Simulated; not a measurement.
# Li3LaBi2, PBE: a self-consistent calculation at fixed positions

Program: an electronic-structure code (development build), plane waves with its own PAW datasets. The cell is strained, with displaced atoms. It was generated, and needn't be a real material.

## Input

Lengths are in Å, energies in eV and positions fractional. Keys for the starting density, mixing and convergence are left out.

```yaml
crystal:
  lattice:
    - [4.863994, 0.002545, 0.013747]
    - [-2.429793, 4.07074, 0.02029]
    - [0.022058, 0.050328, 7.70603]
  atoms:
    - { symbol: Li, position: [0.362472, 0.700171, 0.657139] }
    - { symbol: Li, position: [0.707798, 0.33297, 0.352582] }
    - { symbol: Li, position: [0.958159, 0.970645, 0.471887] }
    - { symbol: La, position: [0.996627, 0.012812, 0.001248] }
    - { symbol: Bi, position: [0.329715, 0.67509, 0.227381] }
    - { symbol: Bi, position: [0.702918, 0.325796, 0.749319] }
kpoints:
  mp_grid: { grid: [4, 5, 3], shift: [0.5, 0.5, 0.5] }
magnetization:
  spin_polarized: false
scf:
  occupations: { method: fermi_dirac }
  lower_state_search: "off"
hamiltonian:
  pseudopotentials: { kind: paw }
  xc: pbe
basis:
  ecutwfc: 420
```

## Result

- Free energy: -31661.4436 eV per cell, -5276.9073 eV per atom (its zero depends on the PAW datasets)
- Energy extrapolated to zero smearing: -31661.4418 eV per cell
- Valence electrons: 50
- k-points at the start of the run: 30
- Spin: not polarised

Electrons near each atom are the smooth valence density's integral over a sphere (radii in Å: Li 1.40, La 1.40, Bi 1.40). The spheres may overlap, only waves up to 11 Å⁻¹ are summed, and the values aren't ionic charges.

| Atom | Electrons |
|---|---|
| Li 1 | 2.66 |
| Li 2 | 2.66 |
| Li 3 | 2.44 |
| La 4 | 8.18 |
| Bi 5 | 13.01 |
| Bi 6 | 13.00 |

Long-wave Fourier components of the smooth valence density, as its integral over the cell times exp(-iG·r), in electrons:

| h k l | d, Å | Re | Im |
|---|---|---|---|
| 0 0 1 | 7.705 | 5.28 | -0.29 |
| 1 0 0 | 4.178 | -1.94 | 2.00 |
| 1 -1 0 | 4.174 | -8.01 | 2.48 |
| 0 1 0 | 4.072 | -3.17 | 0.10 |
| 0 0 2 | 3.853 | -13.5 | -2.18 |
| 1 0 1 | 3.691 | -10.8 | -1.28 |
| 1 -1 -1 | 3.673 | -7.95 | 3.14 |
| 1 -1 1 | 3.667 | 16.0 | -0.21 |
| 1 0 -1 | 3.655 | 18.3 | -2.67 |
| 0 1 1 | 3.620 | 17.5 | 0.26 |
| 0 1 -1 | 3.581 | -10.2 | 0.64 |
| 1 0 2 | 2.849 | 6.53 | 1.91 |
| 1 -1 -2 | 2.834 | 11.0 | -1.84 |
| 1 -1 2 | 2.828 | 19.4 | 0.91 |

This state isn't known to be the ground state.
